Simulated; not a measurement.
# S8Tl4Au2P2, r2SCAN: a self-consistent calculation at fixed positions

Program: an electronic-structure code (development build), plane waves with its own PAW datasets. The cell is strained, with displaced atoms. It was generated, and needn't be a real material.

## Input

Lengths are in Å, energies in eV and positions fractional. Keys for the starting density, mixing and convergence are left out.

```yaml
crystal:
  lattice:
    - [6.421215, 0.072974, 0.017205]
    - [0.075346, 6.499163, -0.154589]
    - [-0.587626, -0.219573, 9.45862]
  atoms:
    - { symbol: S, position: [0.875439, 0.493096, 0.217903] }
    - { symbol: S, position: [0.103224, 0.990356, 0.764997] }
    - { symbol: S, position: [0.108248, 0.501107, 0.770931] }
    - { symbol: S, position: [0.890796, 0.026378, 0.22489] }
    - { symbol: Tl, position: [0.434734, 0.253735, 0.159853] }
    - { symbol: Tl, position: [0.582494, 0.752896, 0.845911] }
    - { symbol: S, position: [0.327897, 0.256916, 0.536472] }
    - { symbol: S, position: [0.675238, 0.744478, 0.481221] }
    - { symbol: Au, position: [0.013572, 0.521675, 0.008921] }
    - { symbol: Au, position: [0.00021, 0.000919, 0.990617] }
    - { symbol: P, position: [0.275141, 0.238674, 0.726448] }
    - { symbol: P, position: [0.709774, 0.765589, 0.262264] }
    - { symbol: Tl, position: [0.803563, 0.247325, 0.54457] }
    - { symbol: Tl, position: [0.207896, 0.710714, 0.451354] }
    - { symbol: S, position: [0.580967, 0.260514, 0.846114] }
    - { symbol: S, position: [0.427525, 0.768736, 0.157382] }
kpoints:
  mp_grid: { grid: [3, 3, 2], shift: [0.5, 0.0, 0.5] }
magnetization:
  spin_polarized: false
scf:
  occupations: { method: fermi_dirac }
  lower_state_search: "off"
hamiltonian:
  pseudopotentials: { kind: paw }
  xc: r2scan
basis:
  ecutwfc: 500
```

## Result

- Free energy: -80932.1797 eV per cell, -5058.2612 eV per atom (its zero depends on the PAW datasets)
- Energy extrapolated to zero smearing: -80932.1794 eV per cell
- Valence electrons: 148
- k-points at the start of the run: 9
- Spin: not polarised

Electrons near each atom are the smooth valence density's integral over a sphere (radii in Å: S 1.32, Tl 1.40, Au 1.40, P 1.39). The spheres may overlap, only waves up to 11 Å⁻¹ are summed, and the values aren't ionic charges.

| Atom | Electrons |
|---|---|
| S 1 | 5.59 |
| S 2 | 5.59 |
| S 3 | 5.55 |
| S 4 | 5.44 |
| Tl 5 | 11.13 |
| Tl 6 | 11.13 |
| S 7 | 5.66 |
| S 8 | 5.35 |
| Au 9 | 17.97 |
| Au 10 | 17.93 |
| P 11 | 5.78 |
| P 12 | 5.39 |
| Tl 13 | 11.16 |
| Tl 14 | 11.15 |
| S 15 | 5.27 |
| S 16 | 5.45 |

Long-wave Fourier components of the smooth valence density, as the integral over the cell of the density times exp(-iG·r), in electrons:

| h k l | d, Å | Re | Im |
|---|---|---|---|
| 0 0 1 | 9.452 | 23.7 | 0.17 |
| 0 1 0 | 6.493 | -1.99 | 1.10 |
| 1 0 0 | 6.409 | 20.8 | 0.14 |
| 0 1 -1 | 5.471 | -1.52 | 0.48 |
| 1 0 -1 | 5.455 | 15.0 | -1.28 |
| 0 1 1 | 5.240 | 6.06 | 4.80 |
| 1 0 1 | 5.166 | 20.4 | 1.62 |
| 0 0 2 | 4.726 | 21.7 | -1.57 |
| 1 1 0 | 4.608 | 0.73 | 4.38 |
| 1 -1 0 | 4.516 | -1.17 | 2.35 |
| 1 1 -1 | 4.270 | -18.2 | 0.85 |
| 1 -1 -1 | 4.089 | 17.4 | -6.99 |
| 1 -1 1 | 4.061 | 4.97 | -0.14 |
| 1 1 1 | 4.025 | -3.22 | 1.87 |

This state isn't known to be the ground state.
